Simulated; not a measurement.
# BaTiO3, LC-ωPBE: a self-consistent calculation at fixed positions

Program: an electronic-structure code (development build), plane waves with its own PAW datasets. The cell matches entry 9016152 of the Crystallography Open Database, at 0.962 times its volume per atom.

## Input

Lengths are in Å, energies in eV and positions fractional. Keys for the starting density, mixing and convergence are left out.

```yaml
crystal:
  lattice:
    - [3.95251334, 0.0, 0.0]
    - [0.01124298, 3.9524936, 0.0]
    - [0.01124298, 0.01121336, 3.95248372]
  atoms:
    - { symbol: Ba, position: [0.0, 0.0, 0.0], spin: 0.0 }
    - { symbol: Ti, position: [0.4845, 0.4845, 0.4845], spin: 1.0 }
    - { symbol: O, position: [0.5086, 0.5086, 0.0175], spin: 0.0 }
    - { symbol: O, position: [0.0175, 0.5086, 0.5086], spin: 0.0 }
    - { symbol: O, position: [0.5086, 0.0175, 0.5086], spin: 0.0 }
kpoints:
  mp_grid: { grid: [3, 3, 3], shift: [0, 0, 0] }
magnetization:
  spin_polarized: true
scf:
  occupations: { method: fermi_dirac }
hamiltonian:
  pseudopotentials: { kind: paw }
  xc: lc_wpbe
basis:
  ecutwfc: 420
```

## Result

The hybrid ran on the mesh above. Its free energy and density were then corrected to a 5×5×5 mesh, by adding the change that a PBE run showed between the two meshes.

- Free energy: -10160.5638 eV per cell, -2032.1128 eV per atom (its zero depends on the PAW datasets)
- Valence electrons: 40
- k-points at the start of the run: 6
- Spin: collinear, with every site's spin moment under 0.01 μB

Electrons near each atom are the smooth valence density's integral over a sphere (radii in Å: Ba 1.40, Ti 1.40, O 0.95). The spheres may overlap, only waves up to 11 Å⁻¹ are summed, and the values aren't ionic charges.

| Atom | Electrons |
|---|---|
| Ba 1 | 7.43 |
| Ti 2 | 12.04 |
| O 3 | 5.79 |
| O 4 | 5.79 |
| O 5 | 5.79 |

Long-wave Fourier components of the smooth valence density, as its integral over the cell times exp(-iG·r), in electrons:

| h k l | d, Å | Re | Im |
|---|---|---|---|
| 0 0 1 | 3.953 | -8.45 | -0.86 |
| 0 1 0 | 3.953 | -8.45 | -0.86 |
| 1 0 0 | 3.953 | -8.45 | -0.86 |
| 0 1 1 | 2.799 | 5.28 | 2.30 |
| 1 0 1 | 2.799 | 5.28 | 2.30 |
| 1 1 0 | 2.799 | 5.28 | 2.30 |
| 0 1 -1 | 2.791 | 5.30 | 0.00 |
| 1 0 -1 | 2.791 | 5.30 | 0.00 |
| 1 -1 0 | 2.791 | 5.30 | 0.00 |
| 1 1 1 | 2.288 | 7.05 | -4.02 |
| 1 1 -1 | 2.280 | 7.01 | -1.34 |
| 1 -1 1 | 2.280 | 7.01 | -1.34 |
| 1 -1 -1 | 2.280 | 7.01 | 1.34 |
| 0 0 2 | 1.976 | 14.3 | -0.44 |

This state isn't known to be the ground state. A hybrid can settle in a wrong state on a partly filled d or f shell, so these values are doubtful.
